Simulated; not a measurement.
# Hg2Pr2Cs2Se6, a composed functional: a self-consistent calculation at fixed positions

Program: an electronic-structure code (development build), plane waves with its own PAW datasets. The cell is strained, with displaced atoms. It was generated, and needn't be a real material.

## Input

Lengths are in Å, energies in eV and positions fractional. Keys for the starting density, mixing and convergence are left out.

```yaml
crystal:
  lattice:
    - [4.363017, -3.5e-05, 0.000278]
    - [2.181572, -7.917313, -0.000905]
    - [-0.000721, -0.001491, -11.308575]
  atoms:
    - { symbol: Hg, position: [0.448403, 0.075804, 0.750077] }
    - { symbol: Hg, position: [0.536541, 0.91858, 0.250147] }
    - { symbol: Pr, position: [0.002423, 0.997085, 0.998493] }
    - { symbol: Pr, position: [0.018689, 0.99333, 0.491551] }
    - { symbol: Cs, position: [0.733617, 0.507381, 0.753711] }
    - { symbol: Cs, position: [0.260046, 0.485725, 0.238597] }
    - { symbol: Se, position: [0.38638, 0.251174, 0.952296] }
    - { symbol: Se, position: [0.623347, 0.754509, 0.461008] }
    - { symbol: Se, position: [0.616155, 0.761152, 0.054147] }
    - { symbol: Se, position: [0.382653, 0.260472, 0.552791] }
    - { symbol: Se, position: [0.035758, 0.870302, 0.758444] }
    - { symbol: Se, position: [0.930399, 0.120246, 0.255218] }
kpoints:
  mp_grid: { grid: [4, 3, 2], shift: [0.5, 0.5, 0.0] }
magnetization:
  spin_polarized: false
scf:
  occupations: { method: fermi_dirac }
  lower_state_search: standard
hamiltonian:
  pseudopotentials: { kind: paw }
  xc: { exchange: r2scan, correlation: pbe }
basis:
  ecutwfc: 500
```

## Result

- Free energy: -85799.2369 eV per cell, -7149.9364 eV per atom (its zero depends on the PAW datasets)
- Energy extrapolated to zero smearing: -85799.0024 eV per cell
- Valence electrons: 180
- k-points at the start of the run: 12
- Spin: not polarised

Electrons near each atom are the smooth valence density's integral over a sphere (radii in Å: Hg 1.40, Pr 1.40, Cs 1.40, Se 1.40). The spheres may overlap, only waves up to 11 Å⁻¹ are summed, and the values aren't ionic charges.

| Atom | Electrons |
|---|---|
| Hg 1 | 18.59 |
| Hg 2 | 18.63 |
| Pr 3 | 10.34 |
| Pr 4 | 10.33 |
| Cs 5 | 6.71 |
| Cs 6 | 6.70 |
| Se 7 | 15.08 |
| Se 8 | 15.09 |
| Se 9 | 15.15 |
| Se 10 | 15.03 |
| Se 11 | 15.12 |
| Se 12 | 15.16 |

Long-wave Fourier components of the smooth valence density, as its integral over the cell times exp(-iG·r), in electrons:

| h k l | d, Å | Re | Im |
|---|---|---|---|
| 0 0 1 | 11.309 | 0.81 | 0.22 |
| 0 1 0 | 7.917 | 61.7 | 1.49 |
| 0 1 1 | 6.487 | 13.8 | -1.63 |
| 0 1 -1 | 6.485 | -11.9 | 1.63 |
| 0 0 2 | 5.654 | -8.96 | 0.12 |
| 0 1 2 | 4.602 | -18.2 | 3.65 |
| 0 1 -2 | 4.601 | -20.0 | -3.07 |
| 1 1 0 | 4.206 | -26.1 | 2.63 |
| 1 0 0 | 4.206 | -28.6 | 0.62 |
| 0 2 0 | 3.959 | -9.86 | 6.27 |
| 1 0 -1 | 3.943 | -17.5 | -0.50 |
| 1 1 -1 | 3.942 | 19.6 | 3.03 |
| 1 1 1 | 3.942 | -19.5 | -0.25 |
| 1 0 1 | 3.942 | 17.3 | -0.10 |

This state isn't known to be the ground state.
